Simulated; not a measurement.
# Nb2Cu4Se8K2, r2SCAN: a self-consistent calculation at fixed positions

Program: an electronic-structure code (development build), plane waves with its own PAW datasets. The cell is a slab in vacuum. It was generated, and needn't be a real material.

## Input

Lengths are in Å, energies in eV and positions fractional. Keys for the starting density, mixing and convergence are left out.

```yaml
crystal:
  lattice:
    - [5.692284, 0.0, 0.0]
    - [2.838906, -9.472492, 0.0]
    - [0.0, 0.0, 15.905859]
  atoms:
    - { symbol: Nb, position: [0.617913, 0.776155, 0.302951] }
    - { symbol: Nb, position: [0.393053, 0.227302, 0.058751] }
    - { symbol: Cu, position: [0.463352, 0.012569, 0.420561] }
    - { symbol: Cu, position: [0.480649, 0.997962, 0.17983] }
    - { symbol: Se, position: [0.749353, 0.995653, 0.300652] }
    - { symbol: Se, position: [0.73999, 0.006497, 0.056981] }
    - { symbol: K, position: [0.549823, 0.370148, 0.301625] }
    - { symbol: K, position: [0.941014, 0.640175, 0.060171] }
    - { symbol: Se, position: [0.973394, 0.574762, 0.301403] }
    - { symbol: Se, position: [0.544685, 0.425519, 0.054546] }
    - { symbol: Cu, position: [0.115865, 0.775214, 0.298958] }
    - { symbol: Cu, position: [0.893182, 0.216451, 0.05937] }
    - { symbol: Se, position: [0.358386, 0.78426, 0.427299] }
    - { symbol: Se, position: [0.145955, 0.21702, 0.420017] }
    - { symbol: Se, position: [0.365474, 0.780451, 0.176337] }
    - { symbol: Se, position: [0.136395, 0.223242, 0.181016] }
kpoints:
  mp_grid: { grid: [4, 2, 1], shift: [0.5, 0.5, 0.0] }
magnetization:
  spin_polarized: false
scf:
  occupations: { method: gaussian, width: 0.058 }
  lower_state_search: "off"
hamiltonian:
  pseudopotentials: { kind: paw }
  xc: r2scan
basis:
  ecutwfc: 500
```

## Result

- Free energy: -82569.9069 eV per cell, -5160.6192 eV per atom (its zero depends on the PAW datasets)
- Energy extrapolated to zero smearing: -82569.8850 eV per cell
- Valence electrons: 248
- k-points at the start of the run: 4
- Spin: not polarised

Electrons near each atom are the smooth valence density's integral over a sphere (radii in Å: Nb 1.40, Cu 1.40, Se 1.40, K 1.40). The spheres may overlap, only waves up to 11 Å⁻¹ are summed, and the values aren't ionic charges.

| Atom | Electrons |
|---|---|
| Nb 1 | 11.42 |
| Nb 2 | 11.32 |
| Cu 3 | 18.44 |
| Cu 4 | 18.61 |
| Se 5 | 15.12 |
| Se 6 | 15.10 |
| K 7 | 7.80 |
| K 8 | 7.79 |
| Se 9 | 15.15 |
| Se 10 | 15.16 |
| Cu 11 | 18.67 |
| Cu 12 | 18.54 |
| Se 13 | 15.07 |
| Se 14 | 14.85 |
| Se 15 | 15.15 |
| Se 16 | 15.11 |

Long-wave Fourier components of the smooth valence density, as its integral over the cell times exp(-iG·r), in electrons:

| h k l | d, Å | Re | Im |
|---|---|---|---|
| 0 0 1 | 15.906 | 21.4 | -162 |
| 0 1 0 | 9.473 | 51.5 | -1.17 |
| 0 1 1 | 8.139 | 7.42 | -71.4 |
| 0 1 -1 | 8.139 | -26.9 | -2.06 |
| 0 0 2 | 7.953 | -6.94 | -2.32 |
| 0 1 2 | 6.091 | -35.3 | -44.0 |
| 0 1 -2 | 6.091 | 33.2 | -45.9 |
| 1 0 0 | 5.453 | -24.2 | -10.5 |
| 1 1 0 | 5.450 | -24.1 | -6.30 |
| 0 0 3 | 5.302 | 31.0 | -53.8 |
| 1 0 1 | 5.158 | -9.52 | 43.1 |
| 1 0 -1 | 5.158 | 12.6 | 19.9 |
| 1 1 1 | 5.156 | 18.9 | 39.8 |
| 1 1 -1 | 5.156 | 23.9 | -4.40 |

This state isn't known to be the ground state.
